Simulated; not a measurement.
# Sc6RhCs2, PBEsol: a self-consistent calculation at fixed positions

Program: an electronic-structure code (development build), plane waves with its own PAW datasets. The cell is a known structure type with other elements put in, at an estimated volume. It was generated, and needn't be a real material.

## Input

Lengths are in Å, energies in eV and positions fractional. Keys for the starting density, mixing and convergence are left out.

```yaml
crystal:
  lattice:
    - [3.99202239, 6.91438184, 0.0]
    - [-3.99202239, 6.91438184, 0.0]
    - [0.0, 0.0, 3.97019548]
  atoms:
    - { symbol: Sc, position: [0.242, 0.758, 0.0] }
    - { symbol: Sc, position: [0.758, 0.0, 0.0] }
    - { symbol: Sc, position: [0.0, 0.242, 0.0] }
    - { symbol: Sc, position: [0.6068, 0.3932, 0.5] }
    - { symbol: Sc, position: [0.3932, 0.0, 0.5] }
    - { symbol: Sc, position: [0.0, 0.6068, 0.5] }
    - { symbol: Rh, position: [0.0, 0.0, 0.5] }
    - { symbol: Cs, position: [0.3333, 0.3334, 0.0] }
    - { symbol: Cs, position: [0.6667, 0.6666, 0.0] }
kpoints:
  mp_grid: { grid: [3, 3, 5], shift: [0.0, 0.0, 0.5] }
magnetization:
  spin_polarized: false
scf:
  occupations: { method: fermi_dirac, width: 0.0436 }
  lower_state_search: "off"
hamiltonian:
  pseudopotentials: { kind: paw }
  xc: pbesol
basis:
  ecutwfc: 420
```

## Result

- Free energy: -30174.3025 eV per cell, -3352.7003 eV per atom (its zero depends on the PAW datasets)
- Energy extrapolated to zero smearing: -30174.2551 eV per cell
- Valence electrons: 101
- k-points at the start of the run: 12
- Spin: not polarised

Electrons near each atom are the smooth valence density's integral over a sphere (radii in Å: Sc 1.40, Rh 1.40, Cs 1.40). The spheres may overlap, only waves up to 11 Å⁻¹ are summed, and the values aren't ionic charges.

| Atom | Electrons |
|---|---|
| Sc 1 | 9.54 |
| Sc 2 | 9.54 |
| Sc 3 | 9.54 |
| Sc 4 | 9.48 |
| Sc 5 | 9.48 |
| Sc 6 | 9.48 |
| Rh 7 | 16.25 |
| Cs 8 | 6.85 |
| Cs 9 | 6.85 |

Long-wave Fourier components of the smooth valence density, as its integral over the cell times exp(-iG·r), in electrons:

| h k l | d, Å | Re | Im |
|---|---|---|---|
| 0 1 0 | 6.914 | 13.6 | 0.00 |
| 1 0 0 | 6.914 | 13.6 | 0.00 |
| 1 1 0 | 6.914 | 13.6 | 0.00 |
| 1 2 0 | 3.992 | 4.82 | -2.46 |
| 1 -1 0 | 3.992 | 4.82 | -2.46 |
| 2 1 0 | 3.992 | 4.82 | 2.46 |
| 0 0 1 | 3.970 | -3.87 | 0.00 |
| 0 2 0 | 3.457 | 11.5 | 0.00 |
| 2 0 0 | 3.457 | 11.5 | 0.00 |
| 2 2 0 | 3.457 | 11.5 | 0.00 |
| 0 1 1 | 3.443 | -3.93 | 0.00 |
| 0 1 -1 | 3.443 | -3.93 | 0.00 |
| 1 0 1 | 3.443 | -3.92 | 0.00 |
| 1 0 -1 | 3.443 | -3.92 | 0.00 |

This state isn't known to be the ground state.
